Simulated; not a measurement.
# Ir3Hf, a composed functional: a self-consistent calculation at fixed positions

Program: an electronic-structure code (development build), plane waves with its own PAW datasets. The cell matches entry 1537853 of the Crystallography Open Database, at 0.965 times its volume per atom.

## Input

Lengths are in Å, energies in eV and positions fractional. Keys for the starting density, mixing and convergence are left out.

```yaml
crystal:
  lattice:
    - [3.887846, 0.0, 0.0]
    - [0.0, 3.887846, 0.0]
    - [0.0, 0.0, 3.887846]
  atoms:
    - { symbol: Ir, position: [0.0, 0.5, 0.5] }
    - { symbol: Ir, position: [0.5, 0.0, 0.5] }
    - { symbol: Ir, position: [0.5, 0.5, 0.0] }
    - { symbol: Hf, position: [0.0, 0.0, 0.0] }
kpoints:
  mp_grid: { grid: [3, 3, 3], shift: [0, 0, 0] }
magnetization:
  spin_polarized: false
scf:
  occupations: { method: fermi_dirac, width: 0.0414 }
hamiltonian:
  pseudopotentials: { kind: paw }
  xc:
    exchange: pbe
    correlation: pbe
    exx: { coeff: 0.104, omega: 0.141 }
basis:
  ecutwfc: 420
```

## Result

The hybrid ran on the mesh above. Its free energy and density were then corrected to a 5×5×5 mesh, by adding the change that a PBE run showed between the two meshes.

- Free energy: -51532.5595 eV per cell, -12883.1399 eV per atom (its zero depends on the PAW datasets)
- Valence electrons: 77
- k-points at the start of the run: 4
- Spin: not polarised

Electrons near each atom are the smooth valence density's integral over a sphere (radii in Å: Ir 1.40, Hf 1.40). The spheres may overlap, only waves up to 11 Å⁻¹ are summed, and the values aren't ionic charges.

| Atom | Electrons |
|---|---|
| Ir 1 | 16.28 |
| Ir 2 | 16.28 |
| Ir 3 | 16.28 |
| Hf 4 | 24.45 |

Long-wave Fourier components of the smooth valence density, as its integral over the cell times exp(-iG·r), in electrons:

| h k l | d, Å | Re | Im |
|---|---|---|---|
| 0 0 1 | 3.888 | 7.89 | 0.00 |
| 0 1 0 | 3.888 | 7.89 | 0.00 |
| 1 0 0 | 3.888 | 7.89 | 0.00 |
| 0 1 1 | 2.749 | 7.29 | 0.00 |
| 0 1 -1 | 2.749 | 7.29 | 0.00 |
| 1 0 1 | 2.749 | 7.29 | 0.00 |
| 1 0 -1 | 2.749 | 7.29 | 0.00 |
| 1 1 0 | 2.749 | 7.29 | 0.00 |
| 1 -1 0 | 2.749 | 7.29 | 0.00 |
| 1 1 1 | 2.245 | 34.3 | 0.00 |
| 1 1 -1 | 2.245 | 34.3 | 0.00 |
| 1 -1 1 | 2.245 | 34.3 | 0.00 |
| 1 -1 -1 | 2.245 | 34.3 | 0.00 |
| 0 0 2 | 1.944 | 27.8 | 0.00 |

This state isn't known to be the ground state.
